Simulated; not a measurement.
# CaTiO3, PBE with spin-orbit coupling: a self-consistent calculation at fixed positions

Program: an electronic-structure code (development build), plane waves with its own PAW datasets. The cell is a known structure type with other elements put in, at an estimated volume. It was generated, and needn't be a real material.

## Input

Lengths are in Å, energies in eV and positions fractional. Keys for the starting density, mixing and convergence are left out.

```yaml
crystal:
  lattice:
    - [3.79371333, 0.0, 0.0]
    - [0.0, 3.79371333, 0.0]
    - [0.0, 0.0, 4.06253544]
  atoms:
    - { symbol: Ca, position: [0.0, 0.0, 0.0] }
    - { symbol: Ti, position: [0.5, 0.5, 0.54], spin: 1, spin_axis: [0.0, 0.0, 1.0] }
    - { symbol: O, position: [0.5, 0.5, 0.118] }
    - { symbol: O, position: [0.5, 0.0, 0.621] }
    - { symbol: O, position: [0.0, 0.5, 0.621] }
kpoints:
  mp_grid: { grid: [5, 5, 5], shift: [0.5, 0.5, 0.0] }
magnetization:
  noncollinear: true
  spin_orbit: true
scf:
  occupations: { method: fermi_dirac }
hamiltonian:
  pseudopotentials: { kind: paw_fr }
  xc: pbe
basis:
  ecutwfc: 420
```

## Result

- Free energy: -6026.9273 eV per cell, -1205.3855 eV per atom (its zero depends on the PAW datasets)
- Energy extrapolated to zero smearing: -6026.9273 eV per cell
- Valence electrons: 40
- k-points at the start of the run: 20
- Spin: spinor wavefunctions, with every site's spin moment under 0.01 μB

Electrons near each atom are the smooth valence density's integral over a sphere (radii in Å: Ca 1.40, Ti 1.40, O 0.95). The spheres may overlap, only waves up to 11 Å⁻¹ are summed, and the values aren't ionic charges.

| Atom | Electrons |
|---|---|
| Ca 1 | 8.46 |
| Ti 2 | 12.58 |
| O 3 | 5.77 |
| O 4 | 5.77 |
| O 5 | 5.77 |

Long-wave Fourier components of the smooth valence density, as the integral over the cell of the density times exp(-iG·r), in electrons:

| h k l | d, Å | Re | Im |
|---|---|---|---|
| 0 0 1 | 4.062 | -5.27 | 5.92 |
| 0 1 0 | 3.794 | -6.85 | 0.00 |
| 1 0 0 | 3.794 | -6.85 | 0.00 |
| 0 1 1 | 2.773 | 8.65 | 1.28 |
| 0 1 -1 | 2.773 | 8.65 | -1.28 |
| 1 0 1 | 2.773 | 8.65 | 1.28 |
| 1 0 -1 | 2.773 | 8.65 | -1.28 |
| 1 1 0 | 2.683 | 7.42 | 0.00 |
| 1 -1 0 | 2.683 | 7.42 | 0.00 |
| 1 1 1 | 2.239 | 6.53 | -5.88 |
| 1 1 -1 | 2.239 | 6.53 | 5.88 |
| 1 -1 1 | 2.239 | 6.53 | -5.88 |
| 1 -1 -1 | 2.239 | 6.53 | 5.88 |
| 0 0 2 | 2.031 | 8.49 | -11.7 |

This state isn't known to be the ground state.
